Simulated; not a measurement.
# I2Tm2Yb2, r2SCAN +U: a self-consistent calculation at fixed positions

Program: an electronic-structure code (development build), plane waves with its own PAW datasets. The cell is a known structure type with other elements put in, at an estimated volume. It was generated, and needn't be a real material.

## Input

Lengths are in Å, energies in eV and positions fractional. Keys for the starting density, mixing and convergence are left out.

```yaml
crystal:
  lattice:
    - [4.18488637, 0.0, 0.0]
    - [0.0, 4.18488637, 0.0]
    - [0.0, 0.0, 9.60301447]
  atoms:
    - { symbol: I, position: [0.25, 0.25, 0.649] }
    - { symbol: I, position: [0.75, 0.75, 0.351] }
    - { symbol: Tm, position: [0.25, 0.25, 0.206], spin: 2.0 }
    - { symbol: Tm, position: [0.75, 0.75, 0.794], spin: -2.0 }
    - { symbol: Yb, position: [0.75, 0.25, 0.0], spin: 1.0 }
    - { symbol: Yb, position: [0.25, 0.75, 0.0], spin: -1.0 }
kpoints:
  mp_grid: { grid: [4, 4, 2], shift: [0.5, 0.5, 0.0] }
magnetization:
  spin_polarized: true
scf:
  occupations: { method: fermi_dirac }
hamiltonian:
  pseudopotentials: { kind: paw }
  xc: r2scan
  hubbard:
    projectors: all-electron-ortho-atomic
    sites:
      - { species: Tm, l: f, u_eff: 5.85 }
      - { species: Yb, l: f, u_eff: 2.96 }
basis:
  ecutwfc: 500
```

## Result

- Free energy: -68509.6524 eV per cell, -11418.2754 eV per atom (its zero depends on the PAW datasets)
- Energy extrapolated to zero smearing: -68509.5695 eV per cell
- Valence electrons: 128
- k-points at the start of the run: 16 (the crystal's symmetry wasn't imposed)
- Spin: collinear
- Total spin moment of the cell: about 0.0 μB

Electrons near each atom are the smooth valence density's integral over a sphere (radii in Å: I 1.40, Tm 1.40, Yb 1.40). The spheres may overlap, only waves up to 11 Å⁻¹ are summed, and the values aren't ionic charges. The spin moments are the program's own, from other spheres that don't overlap.

| Atom | Electrons | Spin moment, μB |
|---|---|---|
| I 1 | 15.11 | 0.00 |
| I 2 | 15.11 | 0.00 |
| Tm 3 | 21.18 | 1.06 |
| Tm 4 | 21.18 | -1.06 |
| Yb 5 | 22.55 | 0.08 |
| Yb 6 | 22.55 | -0.08 |

Long-wave Fourier components of the smooth valence density, as its integral over the cell times exp(-iG·r), in electrons:

| h k l | d, Å | Re | Im |
|---|---|---|---|
| 0 0 1 | 9.603 | 38.9 | 0.00 |
| 0 0 2 | 4.801 | -0.18 | 0.00 |
| 0 1 1 | 3.836 | -14.8 | 0.00 |
| 0 1 -1 | 3.836 | 14.8 | 0.00 |
| 1 0 1 | 3.836 | -14.8 | 0.00 |
| 1 0 -1 | 3.836 | 14.8 | 0.00 |
| 0 0 3 | 3.201 | 30.4 | 0.00 |
| 0 1 2 | 3.155 | -37.4 | 0.00 |
| 0 1 -2 | 3.155 | 37.4 | 0.00 |
| 1 0 2 | 3.155 | -37.4 | 0.00 |
| 1 0 -2 | 3.155 | 37.4 | 0.00 |
| 1 1 0 | 2.959 | -18.9 | 0.00 |
| 1 -1 0 | 2.959 | 18.9 | 0.00 |
| 1 1 1 | 2.828 | 34.5 | 0.00 |

This state isn't known to be the ground state. An open f shell has many self-consistent states, and a run often ends in a higher one.
